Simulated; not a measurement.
# Sn2Y2I2, PBE: a self-consistent calculation at fixed positions

Program: an electronic-structure code (development build), plane waves with its own PAW datasets. The cell is a known structure type with other elements put in, at an estimated volume. It was generated, and needn't be a real material.

## Input

Lengths are in Å, energies in eV and positions fractional. Keys for the starting density, mixing and convergence are left out.

```yaml
crystal:
  lattice:
    - [2.534155, 4.389285, 0.0]
    - [-2.534155, 4.389285, 0.0]
    - [0.0, 0.0, 8.060969]
  atoms:
    - { symbol: Sn, position: [0.6667, 0.6666, 0.47249] }
    - { symbol: Sn, position: [0.3334, 0.3333, 0.97249] }
    - { symbol: "Y", position: [0.0, 0.0, 0.2498] }
    - { symbol: "Y", position: [0.0, 0.0, 0.7498] }
    - { symbol: I, position: [0.6667, 0.6666, 0.07] }
    - { symbol: I, position: [0.3334, 0.3333, 0.57] }
kpoints:
  mp_grid: { grid: [4, 4, 3], shift: [0.0, 0.0, 0.0] }
magnetization:
  spin_polarized: false
scf:
  occupations: { method: fermi_dirac }
  lower_state_search: "off"
hamiltonian:
  pseudopotentials: { kind: paw }
  xc: pbe
basis:
  ecutwfc: 420
```

## Result

- Free energy: -34771.3737 eV per cell, -5795.2289 eV per atom (its zero depends on the PAW datasets)
- Energy extrapolated to zero smearing: -34771.2983 eV per cell
- Valence electrons: 84
- k-points at the start of the run: 17
- Spin: not polarised

Electrons near each atom are the smooth valence density's integral over a sphere (radii in Å: Sn 1.40, Y 1.40, I 1.40). The spheres may overlap, only waves up to 11 Å⁻¹ are summed, and the values aren't ionic charges.

| Atom | Electrons |
|---|---|
| Sn 1 | 12.26 |
| Sn 2 | 12.26 |
| Y 3 | 8.77 |
| Y 4 | 8.77 |
| I 5 | 15.11 |
| I 6 | 15.11 |

Long-wave Fourier components of the smooth valence density, as its integral over the cell times exp(-iG·r), in electrons:

| h k l | d, Å | Re | Im |
|---|---|---|---|
| 0 1 0 | 4.389 | -8.84 | -0.01 |
| 1 0 0 | 4.389 | -8.84 | 0.01 |
| 1 1 0 | 4.389 | -8.83 | 0.00 |
| 0 0 2 | 4.030 | 21.1 | -12.3 |
| 0 1 1 | 3.855 | 11.8 | 2.16 |
| 0 1 -1 | 3.855 | -11.8 | 2.15 |
| 1 0 1 | 3.855 | 11.8 | 2.15 |
| 1 0 -1 | 3.855 | -11.8 | 2.16 |
| 1 1 1 | 3.855 | -11.8 | -2.15 |
| 1 1 -1 | 3.855 | 11.8 | -2.15 |
| 0 1 2 | 2.969 | -24.1 | 4.91 |
| 0 1 -2 | 2.969 | -24.1 | -4.91 |
| 1 0 2 | 2.969 | -24.1 | 4.91 |
| 1 0 -2 | 2.969 | -24.1 | -4.91 |

This state isn't known to be the ground state.
